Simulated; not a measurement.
# Zr2Cl8, r2SCAN: a self-consistent calculation at fixed positions

Program: an electronic-structure code (development build), plane waves with its own PAW datasets. The cell is a known structure type with other elements put in, at an estimated volume. It was generated, and needn't be a real material.

## Input

Lengths are in Å, energies in eV and positions fractional. Keys for the starting density, mixing and convergence are left out.

```yaml
crystal:
  lattice:
    - [6.274768, 0.0, 0.0]
    - [0.0, 7.316099, 0.0]
    - [-2.006934, 0.0, 5.812069]
  atoms:
    - { symbol: Zr, position: [0.5, 0.33737, 0.25] }
    - { symbol: Zr, position: [0.5, 0.66263, 0.75] }
    - { symbol: Cl, position: [0.2742, 0.6063, 0.0029] }
    - { symbol: Cl, position: [0.7258, 0.6063, 0.4971] }
    - { symbol: Cl, position: [0.7258, 0.3937, 0.9971] }
    - { symbol: Cl, position: [0.2742, 0.3937, 0.5029] }
    - { symbol: Cl, position: [0.2443, 0.1375, 0.0233] }
    - { symbol: Cl, position: [0.7557, 0.1375, 0.4767] }
    - { symbol: Cl, position: [0.7557, 0.8625, 0.9767] }
    - { symbol: Cl, position: [0.2443, 0.8625, 0.5233] }
kpoints:
  mp_grid: { grid: [3, 3, 3], shift: [0.5, 0.0, 0.5] }
magnetization:
  spin_polarized: false
scf:
  occupations: { method: fermi_dirac }
  lower_state_search: "off"
hamiltonian:
  pseudopotentials: { kind: paw }
  xc: r2scan
basis:
  ecutwfc: 500
```

## Result

- Free energy: -17078.9891 eV per cell, -1707.8989 eV per atom (its zero depends on the PAW datasets)
- Energy extrapolated to zero smearing: -17078.9891 eV per cell
- Valence electrons: 80
- k-points at the start of the run: 10
- Spin: not polarised

Electrons near each atom are the smooth valence density's integral over a sphere (radii in Å: Zr 1.40, Cl 1.28). The spheres may overlap, only waves up to 11 Å⁻¹ are summed, and the values aren't ionic charges.

| Atom | Electrons |
|---|---|
| Zr 1 | 10.14 |
| Zr 2 | 10.14 |
| Cl 3 | 6.31 |
| Cl 4 | 6.31 |
| Cl 5 | 6.31 |
| Cl 6 | 6.31 |
| Cl 7 | 6.28 |
| Cl 8 | 6.28 |
| Cl 9 | 6.28 |
| Cl 10 | 6.28 |

Long-wave Fourier components of the smooth valence density, as its integral over the cell times exp(-iG·r), in electrons:

| h k l | d, Å | Re | Im |
|---|---|---|---|
| 0 1 0 | 7.316 | -13.9 | 0.00 |
| 1 0 0 | 5.931 | -21.7 | 0.00 |
| 1 1 0 | 4.607 | 11.6 | 0.00 |
| 1 -1 0 | 4.607 | 11.6 | 0.00 |
| 0 1 1 | 4.551 | -16.1 | 0.00 |
| 0 1 -1 | 4.551 | 16.1 | 0.00 |
| 1 1 -1 | 4.160 | -16.0 | 0.00 |
| 1 -1 -1 | 4.160 | 16.0 | 0.00 |
| 0 2 0 | 3.658 | -5.25 | 0.00 |
| 1 1 1 | 3.233 | 8.29 | 0.00 |
| 1 -1 1 | 3.233 | -8.29 | 0.00 |
| 1 2 0 | 3.114 | 4.86 | 0.00 |
| 1 -2 0 | 3.114 | 4.86 | 0.00 |
| 0 2 1 | 3.096 | 8.23 | 0.00 |

This state isn't known to be the ground state.
